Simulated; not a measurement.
# Cl8Sm4, PBE: a self-consistent calculation at fixed positions

Program: an electronic-structure code (development build), plane waves with its own PAW datasets. The cell is strained, with displaced atoms. It was generated, and needn't be a real material.

## Input

Lengths are in Å, energies in eV and positions fractional. Keys for the starting density, mixing and convergence are left out.

```yaml
crystal:
  lattice:
    - [8.885568, -0.113809, -0.029015]
    - [-0.095529, 8.128561, -0.186483]
    - [-0.014515, -0.111145, 4.551555]
  atoms:
    - { symbol: Cl, position: [0.864453, 0.026727, 0.254174] }
    - { symbol: Cl, position: [0.166393, 0.973394, 0.698794] }
    - { symbol: Cl, position: [0.315824, 0.471594, 0.728676] }
    - { symbol: Cl, position: [0.682672, 0.545909, 0.268708] }
    - { symbol: Cl, position: [0.445913, 0.130609, 0.226342] }
    - { symbol: Cl, position: [0.571149, 0.850406, 0.781256] }
    - { symbol: Cl, position: [0.945921, 0.355776, 0.736502] }
    - { symbol: Cl, position: [0.059785, 0.657398, 0.218003] }
    - { symbol: Sm, position: [0.11968, 0.269798, 0.182542] }
    - { symbol: Sm, position: [0.904759, 0.772222, 0.732966] }
    - { symbol: Sm, position: [0.629909, 0.243204, 0.759849] }
    - { symbol: Sm, position: [0.377758, 0.7529, 0.248201] }
kpoints:
  mp_grid: { grid: [2, 3, 4], shift: [0.5, 0.0, 0.5] }
magnetization:
  spin_polarized: false
scf:
  occupations: { method: fermi_dirac }
  lower_state_search: "off"
hamiltonian:
  pseudopotentials: { kind: paw }
  xc: pbe
basis:
  ecutwfc: 420
```

## Result

- Free energy: -41621.0168 eV per cell, -3468.4181 eV per atom (its zero depends on the PAW datasets)
- Energy extrapolated to zero smearing: -41619.2368 eV per cell
- Valence electrons: 120
- k-points at the start of the run: 12
- Spin: not polarised

Electrons near each atom are the smooth valence density's integral over a sphere (radii in Å: Cl 1.28, Sm 1.40). The spheres may overlap, only waves up to 11 Å⁻¹ are summed, and the values aren't ionic charges.

| Atom | Electrons |
|---|---|
| Cl 1 | 6.22 |
| Cl 2 | 6.22 |
| Cl 3 | 6.19 |
| Cl 4 | 6.18 |
| Cl 5 | 6.24 |
| Cl 6 | 6.24 |
| Cl 7 | 6.28 |
| Cl 8 | 6.28 |
| Sm 9 | 13.68 |
| Sm 10 | 13.68 |
| Sm 11 | 13.66 |
| Sm 12 | 13.66 |

Long-wave Fourier components of the smooth valence density, as its integral over the cell times exp(-iG·r), in electrons:

| h k l | d, Å | Re | Im |
|---|---|---|---|
| 1 0 0 | 8.883 | 4.68 | -1.57 |
| 0 1 0 | 8.120 | 1.95 | 1.49 |
| 1 -1 0 | 6.069 | -3.59 | 1.71 |
| 1 1 0 | 5.921 | -0.80 | 2.31 |
| 0 0 1 | 4.548 | 3.73 | 0.70 |
| 2 0 0 | 4.442 | 9.67 | -1.30 |
| 1 0 -1 | 4.060 | 19.5 | -4.00 |
| 0 2 0 | 4.060 | -30.3 | 4.31 |
| 0 1 -1 | 4.051 | -2.64 | -7.01 |
| 1 0 1 | 4.036 | -18.7 | -0.70 |
| 2 -1 0 | 3.938 | 32.7 | -0.47 |
| 0 1 1 | 3.890 | 1.83 | -3.17 |
| 2 1 0 | 3.857 | -24.7 | 6.05 |
| 1 -2 0 | 3.728 | -1.32 | -5.59 |

This state isn't known to be the ground state.
